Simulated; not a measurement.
# Sr2Cl4, PBE: a self-consistent calculation at fixed positions

Program: an electronic-structure code (development build), plane waves with its own PAW datasets. The cell is strained, with displaced atoms. It was generated, and needn't be a real material.

## Input

Lengths are in Å, energies in eV and positions fractional. Keys for the starting density, mixing and convergence are left out.

```yaml
crystal:
  lattice:
    - [-7.024911, 3.55037, 3.577364]
    - [3.491245, 0.003973, 3.530971]
    - [3.485167, 3.48574, 0.010052]
  atoms:
    - { symbol: Sr, position: [0.003902, 0.094317, 0.992563] }
    - { symbol: Sr, position: [0.447812, 0.533183, 0.475086] }
    - { symbol: Cl, position: [0.17052, 0.520733, 0.348331] }
    - { symbol: Cl, position: [0.636397, 0.846821, 0.916543] }
    - { symbol: Cl, position: [0.342318, 0.130038, 0.069888] }
    - { symbol: Cl, position: [0.873301, 0.64783, 0.636771] }
kpoints:
  mp_grid: { grid: [3, 4, 4], shift: [0.0, 0.5, 0.0] }
magnetization:
  spin_polarized: false
scf:
  occupations: { method: cold, width: 0.0103 }
  lower_state_search: "off"
hamiltonian:
  pseudopotentials: { kind: paw }
  xc: pbe
total_charge: -1
basis:
  ecutwfc: 420
```

## Result

- Free energy: -11411.0289 eV per cell, -1901.8381 eV per atom (its zero depends on the PAW datasets)
- Energy extrapolated to zero smearing: -11411.0287 eV per cell
- Valence electrons: 49
- k-points at the start of the run: 24
- Spin: not polarised

Electrons near each atom are the smooth valence density's integral over a sphere (radii in Å: Sr 1.40, Cl 1.28). The spheres may overlap, only waves up to 11 Å⁻¹ are summed, and the values aren't ionic charges.

| Atom | Electrons |
|---|---|
| Sr 1 | 8.07 |
| Sr 2 | 8.27 |
| Cl 3 | 6.44 |
| Cl 4 | 6.26 |
| Cl 5 | 6.34 |
| Cl 6 | 6.27 |

Long-wave Fourier components of the smooth valence density, as its integral over the cell times exp(-iG·r), in electrons:

| h k l | d, Å | Re | Im |
|---|---|---|---|
| 1 0 0 | 8.181 | 0.27 | -4.60 |
| 0 1 0 | 4.245 | -2.66 | 3.00 |
| 1 -1 -1 | 4.214 | 0.38 | -1.52 |
| 0 0 1 | 4.206 | 2.73 | -0.51 |
| 2 0 0 | 4.091 | 5.58 | 3.93 |
| 0 1 1 | 4.053 | 15.6 | -4.45 |
| 1 -1 0 | 4.047 | 10.7 | 5.55 |
| 1 0 -1 | 4.038 | 13.1 | 0.14 |
| 1 1 0 | 3.540 | -4.51 | 0.87 |
| 1 0 1 | 3.501 | -5.99 | 2.66 |
| 2 -1 -1 | 3.500 | -7.98 | 4.33 |
| 1 1 1 | 3.239 | -1.67 | -9.63 |
| 2 0 -1 | 3.227 | 2.19 | -5.71 |
| 2 -1 0 | 3.219 | -1.30 | -0.46 |

This state isn't known to be the ground state.
